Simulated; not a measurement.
# Ba2Sb2Li2, PBE0: a self-consistent calculation at fixed positions

Program: an electronic-structure code (development build), plane waves with its own PAW datasets. The cell is strained, with displaced atoms. It was generated, and needn't be a real material.

## Input

Lengths are in Å, energies in eV and positions fractional. Keys for the starting density, mixing and convergence are left out.

```yaml
crystal:
  lattice:
    - [5.230758, 0.058577, 0.058224]
    - [-2.56465, 4.270835, -0.043562]
    - [0.107149, -0.030705, 9.0004]
  atoms:
    - { symbol: Ba, position: [0.996724, 0.994841, 0.999121] }
    - { symbol: Ba, position: [0.000255, 0.999942, 0.500823] }
    - { symbol: Sb, position: [0.655318, 0.330733, 0.250819] }
    - { symbol: Sb, position: [0.322155, 0.66087, 0.749246] }
    - { symbol: Li, position: [0.336796, 0.666852, 0.251693] }
    - { symbol: Li, position: [0.680255, 0.341583, 0.745807] }
kpoints:
  mp_grid: { grid: [3, 3, 1], shift: [0, 0, 0] }
magnetization:
  spin_polarized: false
scf:
  occupations: { method: fermi_dirac }
hamiltonian:
  pseudopotentials: { kind: paw }
  xc: pbe0
basis:
  ecutwfc: 420
```

## Result

The hybrid ran on the mesh above. Its free energy and density were then corrected to a 4×4×2 mesh, by adding the change that a PBE run showed between the two meshes.

- Free energy: -25298.4486 eV per cell, -4216.4081 eV per atom (its zero depends on the PAW datasets)
- Valence electrons: 56
- k-points at the start of the run: 5
- Spin: not polarised

Electrons near each atom are the smooth valence density's integral over a sphere (radii in Å: Ba 1.40, Sb 1.40, Li 1.40). The spheres may overlap, only waves up to 11 Å⁻¹ are summed, and the values aren't ionic charges.

| Atom | Electrons |
|---|---|
| Ba 1 | 7.32 |
| Ba 2 | 7.32 |
| Sb 3 | 13.15 |
| Sb 4 | 13.15 |
| Li 5 | 2.54 |
| Li 6 | 2.53 |

Long-wave Fourier components of the smooth valence density, as the integral over the cell of the density times exp(-iG·r), in electrons:

| h k l | d, Å | Re | Im |
|---|---|---|---|
| 0 0 1 | 8.998 | -0.24 | 0.09 |
| 1 0 0 | 4.514 | -2.22 | -0.62 |
| 0 0 2 | 4.499 | -16.3 | -0.06 |
| 1 -1 0 | 4.422 | -2.24 | -0.53 |
| 0 1 0 | 4.299 | -2.81 | -0.07 |
| 1 0 1 | 4.061 | 15.6 | 1.71 |
| 1 0 -1 | 4.009 | -15.3 | -1.53 |
| 1 -1 1 | 4.006 | -15.5 | -0.92 |
| 1 -1 -1 | 3.933 | 15.5 | 0.88 |
| 0 1 -1 | 3.890 | 15.2 | 0.72 |
| 0 1 1 | 3.868 | -14.9 | -0.34 |
| 1 0 2 | 3.213 | 18.8 | 0.66 |
| 1 -1 2 | 3.191 | 18.7 | 0.34 |
| 1 0 -2 | 3.161 | 18.5 | 0.64 |

This state isn't known to be the ground state.
